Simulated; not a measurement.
# Se2Na4, r2SCANh: a self-consistent calculation at fixed positions

Program: an electronic-structure code (development build), plane waves with its own PAW datasets. The cell is a known structure type with other elements put in, at an estimated volume, with no exact symmetry. It was generated, and needn't be a real material.

## Input

Lengths are in Å, energies in eV and positions fractional. Keys for the starting density, mixing and convergence are left out.

```yaml
crystal:
  lattice:
    - [-3.59104243, 0.03603209, 3.47321185]
    - [3.51755048, 0.0039089, 3.3997199]
    - [-0.03212319, 7.00232814, 0.03994099]
  atoms:
    - { symbol: Se, position: [0.96454, 0.933138, 0.96206] }
    - { symbol: Se, position: [0.530191, 0.479296, 0.45814] }
    - { symbol: Na, position: [0.911781, 0.470687, 0.190793] }
    - { symbol: Na, position: [0.474186, 0.914404, 0.727187] }
    - { symbol: Na, position: [0.060604, 0.569839, 0.793431] }
    - { symbol: Na, position: [0.502733, 0.974705, 0.268327] }
kpoints:
  mp_grid: { grid: [2, 2, 2], shift: [0, 0, 0] }
magnetization:
  spin_polarized: false
scf:
  occupations: { method: cold, width: 0.2852 }
hamiltonian:
  pseudopotentials: { kind: paw }
  xc: r2scanh
basis:
  ecutwfc: 500
```

## Result

The hybrid ran on the mesh above. Its free energy and density were then corrected to a 4×4×3 mesh, by adding the change that an r2SCAN run showed between the two meshes.

- Free energy: -16915.3272 eV per cell, -2819.2212 eV per atom (its zero depends on the PAW datasets)
- Valence electrons: 68
- k-points at the start of the run: 8
- Spin: not polarised

Electrons near each atom are the smooth valence density's integral over a sphere (radii in Å: Se 1.40, Na 1.40). The spheres may overlap, only waves up to 11 Å⁻¹ are summed, and the values aren't ionic charges.

| Atom | Electrons |
|---|---|
| Se 1 | 15.15 |
| Se 2 | 15.05 |
| Na 3 | 8.33 |
| Na 4 | 8.24 |
| Na 5 | 8.55 |
| Na 6 | 8.26 |

Long-wave Fourier components of the smooth valence density, as the integral over the cell of the density times exp(-iG·r), in electrons:

| h k l | d, Å | Re | Im |
|---|---|---|---|
| 0 0 1 | 7.002 | 3.11 | -0.17 |
| 1 0 0 | 4.993 | -1.68 | 5.87 |
| 0 1 0 | 4.889 | -1.41 | 10.9 |
| 1 0 1 | 4.093 | 38.2 | 8.48 |
| 1 0 -1 | 4.037 | 23.1 | -5.94 |
| 0 1 1 | 4.012 | 9.27 | 12.0 |
| 0 1 -1 | 4.005 | 26.2 | 0.93 |
| 1 -1 0 | 3.554 | -3.68 | -5.36 |
| 0 0 2 | 3.501 | -3.64 | 10.1 |
| 1 1 0 | 3.436 | -0.78 | 1.34 |
| 1 -1 1 | 3.180 | -5.64 | -0.68 |
| 1 -1 -1 | 3.158 | 1.54 | 0.08 |
| 1 1 1 | 3.098 | -11.0 | 8.55 |
| 1 1 -1 | 3.071 | 3.76 | 6.57 |

This state isn't known to be the ground state.
